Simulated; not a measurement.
# VCl3, PBE: a self-consistent calculation at fixed positions

Program: an electronic-structure code (development build), plane waves with its own PAW datasets. The cell is a known structure type with other elements put in, at an estimated volume. It was generated, and needn't be a real material.

## Input

Lengths are in Å, energies in eV and positions fractional. Keys for the starting density, mixing and convergence are left out.

```yaml
crystal:
  lattice:
    - [4.529933, 0.0, 0.0]
    - [0.0, 4.529933, 0.0]
    - [0.0, 0.0, 4.529933]
  atoms:
    - { symbol: V, position: [0.0, 0.0, 0.0] }
    - { symbol: Cl, position: [0.0, 0.5, 0.5] }
    - { symbol: Cl, position: [0.5, 0.0, 0.5] }
    - { symbol: Cl, position: [0.5, 0.5, 0.0] }
kpoints:
  mp_grid: { grid: [4, 4, 4], shift: [0.0, 0.0, 0.0] }
magnetization:
  spin_polarized: false
scf:
  occupations: { method: fermi_dirac }
  lower_state_search: "off"
hamiltonian:
  pseudopotentials: { kind: paw }
  xc: pbe
basis:
  ecutwfc: 420
```

## Result

- Free energy: -6148.8544 eV per cell, -1537.2136 eV per atom (its zero depends on the PAW datasets)
- Energy extrapolated to zero smearing: -6148.6521 eV per cell
- Valence electrons: 34
- k-points at the start of the run: 10
- Spin: not polarised

Electrons near each atom are the smooth valence density's integral over a sphere (radii in Å: V 1.40, Cl 1.28). The spheres may overlap, only waves up to 11 Å⁻¹ are summed, and the values aren't ionic charges.

| Atom | Electrons |
|---|---|
| V 1 | 11.16 |
| Cl 2 | 6.05 |
| Cl 3 | 6.05 |
| Cl 4 | 6.05 |

Long-wave Fourier components of the smooth valence density, as the integral over the cell of the density times exp(-iG·r), in electrons:

| h k l | d, Å | Re | Im |
|---|---|---|---|
| 0 0 1 | 4.530 | 4.80 | 0.00 |
| 0 1 0 | 4.530 | 4.80 | 0.00 |
| 1 0 0 | 4.530 | 4.80 | 0.00 |
| 0 1 1 | 3.203 | 4.75 | 0.00 |
| 0 1 -1 | 3.203 | 4.75 | 0.00 |
| 1 0 1 | 3.203 | 4.75 | 0.00 |
| 1 0 -1 | 3.203 | 4.75 | 0.00 |
| 1 1 0 | 3.203 | 4.75 | 0.00 |
| 1 -1 0 | 3.203 | 4.75 | 0.00 |
| 1 1 1 | 2.615 | 15.7 | 0.00 |
| 1 1 -1 | 2.615 | 15.7 | 0.00 |
| 1 -1 1 | 2.615 | 15.7 | 0.00 |
| 1 -1 -1 | 2.615 | 15.7 | 0.00 |
| 0 0 2 | 2.265 | 12.6 | 0.00 |

This state isn't known to be the ground state.
